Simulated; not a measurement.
# Si4RuNi3Y2, PBE: a self-consistent calculation at fixed positions

Program: an electronic-structure code (development build), plane waves with its own PAW datasets. The cell is a crystal's, with a point defect. It was generated, and needn't be a real material.

## Input

Lengths are in Å, energies in eV and positions fractional. Keys for the starting density, mixing and convergence are left out.

```yaml
crystal:
  lattice:
    - [-1.999558, 2.05678, 4.879227]
    - [4.019739, 0.006608, 0.00581]
    - [2.012774, 6.044863, -4.821731]
  atoms:
    - { symbol: Si, position: [0.040928, 0.370516, 0.32448] }
    - { symbol: Si, position: [0.56497, 0.369648, 0.798813] }
    - { symbol: Si, position: [0.440639, 0.624658, 0.150963] }
    - { symbol: Si, position: [0.918601, 0.636608, 0.667345] }
    - { symbol: Ru, position: [0.10895, 0.264051, 0.622308] }
    - { symbol: Ni, position: [0.62536, 0.266404, 0.139333] }
    - { symbol: Ni, position: [0.392258, 0.747111, 0.871383] }
    - { symbol: Ni, position: [0.87859, 0.724826, 0.378795] }
    - { symbol: "Y", position: [0.962441, 0.951681, 0.999415] }
    - { symbol: "Y", position: [0.490203, 0.967971, 0.520449] }
kpoints:
  mp_grid: { grid: [4, 5, 3], shift: [0.5, 0.0, 0.0] }
magnetization:
  spin_polarized: false
scf:
  occupations: { method: gaussian, width: 0.031 }
  lower_state_search: "off"
hamiltonian:
  pseudopotentials: { kind: paw }
  xc: pbe
basis:
  ecutwfc: 420
```

## Result

- Free energy: -33645.2796 eV per cell, -3364.5280 eV per atom (its zero depends on the PAW datasets)
- Energy extrapolated to zero smearing: -33645.2775 eV per cell
- Valence electrons: 108
- k-points at the start of the run: 30
- Spin: not polarised

Electrons near each atom are the smooth valence density's integral over a sphere (radii in Å: Si 1.40, Ru 1.40, Ni 1.38, Y 1.40). The spheres may overlap, only waves up to 11 Å⁻¹ are summed, and the values aren't ionic charges.

| Atom | Electrons |
|---|---|
| Si 1 | 3.96 |
| Si 2 | 3.77 |
| Si 3 | 3.86 |
| Si 4 | 4.05 |
| Ru 5 | 15.61 |
| Ni 6 | 17.98 |
| Ni 7 | 18.00 |
| Ni 8 | 18.08 |
| Y 9 | 8.85 |
| Y 10 | 8.91 |

Long-wave Fourier components of the smooth valence density, as its integral over the cell times exp(-iG·r), in electrons:

| h k l | d, Å | Re | Im |
|---|---|---|---|
| 0 0 1 | 7.442 | -0.28 | -0.73 |
| 1 0 0 | 5.100 | -2.30 | 6.25 |
| 1 0 -1 | 4.867 | -46.4 | 2.93 |
| 1 0 1 | 3.759 | 5.52 | -3.20 |
| 0 0 2 | 3.721 | 6.65 | 1.25 |
| 0 1 0 | 3.719 | 2.57 | 6.67 |
| 1 -1 -1 | 3.712 | 17.8 | 3.14 |
| 0 1 1 | 3.551 | -3.21 | 1.81 |
| 1 -1 0 | 3.539 | -3.55 | -2.40 |
| 1 0 -2 | 3.490 | 0.98 | -3.66 |
| 0 1 -1 | 3.140 | 5.50 | -3.71 |
| 1 -1 -2 | 3.140 | 4.55 | -1.13 |
| 0 1 2 | 2.858 | -35.4 | 3.88 |
| 1 -1 1 | 2.849 | -35.4 | 1.00 |

This state isn't known to be the ground state.
